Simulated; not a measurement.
# In6U2, PBE: a self-consistent calculation at fixed positions

Program: an electronic-structure code (development build), plane waves with its own PAW datasets. The cell matches entry 1540234 of the Crystallography Open Database, at 1.016 times its volume per atom.

## Input

Lengths are in Å, energies in eV and positions fractional. Keys for the starting density, mixing and convergence are left out.

```yaml
crystal:
  lattice:
    - [9.25193506, 0.0, 0.0]
    - [0.0, 4.62596753, 0.0]
    - [0.0, 0.0, 4.62596753]
  atoms:
    - { symbol: In, position: [0.0, 0.5, 0.5] }
    - { symbol: In, position: [0.5, 0.5, 0.5] }
    - { symbol: In, position: [0.25, 0.0, 0.5] }
    - { symbol: In, position: [0.75, 0.0, 0.5] }
    - { symbol: In, position: [0.25, 0.5, 0.0] }
    - { symbol: In, position: [0.75, 0.5, 0.0] }
    - { symbol: U, position: [0.0, 0.0, 0.0], spin: -2.0 }
    - { symbol: U, position: [0.5, 0.0, 0.0], spin: -2.0 }
kpoints:
  mp_grid: { grid: [2, 4, 4], shift: [0.5, 0.0, 0.0] }
magnetization:
  spin_polarized: true
scf:
  occupations: { method: fermi_dirac }
  lower_state_search: "off"
hamiltonian:
  pseudopotentials: { kind: paw }
  xc: pbe
basis:
  ecutwfc: 420
```

## Result

- Free energy: -61768.4782 eV per cell, -7721.0598 eV per atom (its zero depends on the PAW datasets)
- Valence electrons: 106
- Spin: collinear
- Total spin moment of the cell: about -5.3 μB

Electrons near each atom are the smooth valence density's integral over a sphere (radii in Å: In 1.40, U 1.40). The spheres may overlap, only waves up to 11 Å⁻¹ are summed, and the values aren't ionic charges. The spin moments are the program's own, from other spheres that don't overlap.

| Atom | Electrons | Spin moment, μB |
|---|---|---|
| In 1 | 11.52 | -0.02 |
| In 2 | 11.52 | -0.02 |
| In 3 | 11.52 | -0.02 |
| In 4 | 11.52 | -0.02 |
| In 5 | 11.52 | -0.02 |
| In 6 | 11.52 | -0.02 |
| U 7 | 10.88 | -2.34 |
| U 8 | 10.88 | -2.34 |

Long-wave Fourier components of the smooth valence density, as the integral over the cell of the density times exp(-iG·r), in electrons:

| h k l | d, Å | Re | Im |
|---|---|---|---|
| 0 0 1 | 4.626 | -1.79 | 0.00 |
| 0 1 0 | 4.626 | -1.79 | 0.00 |
| 2 0 0 | 4.626 | -1.77 | 0.00 |
| 0 1 1 | 3.271 | -3.96 | 0.00 |
| 0 1 -1 | 3.271 | -3.96 | 0.00 |
| 2 0 1 | 3.271 | -3.94 | 0.00 |
| 2 0 -1 | 3.271 | -3.94 | 0.00 |
| 2 1 0 | 3.271 | -3.94 | 0.00 |
| 2 -1 0 | 3.271 | -3.94 | 0.00 |
| 2 1 1 | 2.671 | 49.2 | 0.00 |
| 2 1 -1 | 2.671 | 49.2 | 0.00 |
| 2 -1 1 | 2.671 | 49.2 | 0.00 |
| 2 -1 -1 | 2.671 | 49.2 | 0.00 |
| 0 0 2 | 2.313 | 40.8 | 0.00 |

This state isn't known to be the ground state. An open f shell has many self-consistent states, and a run often ends in a higher one.
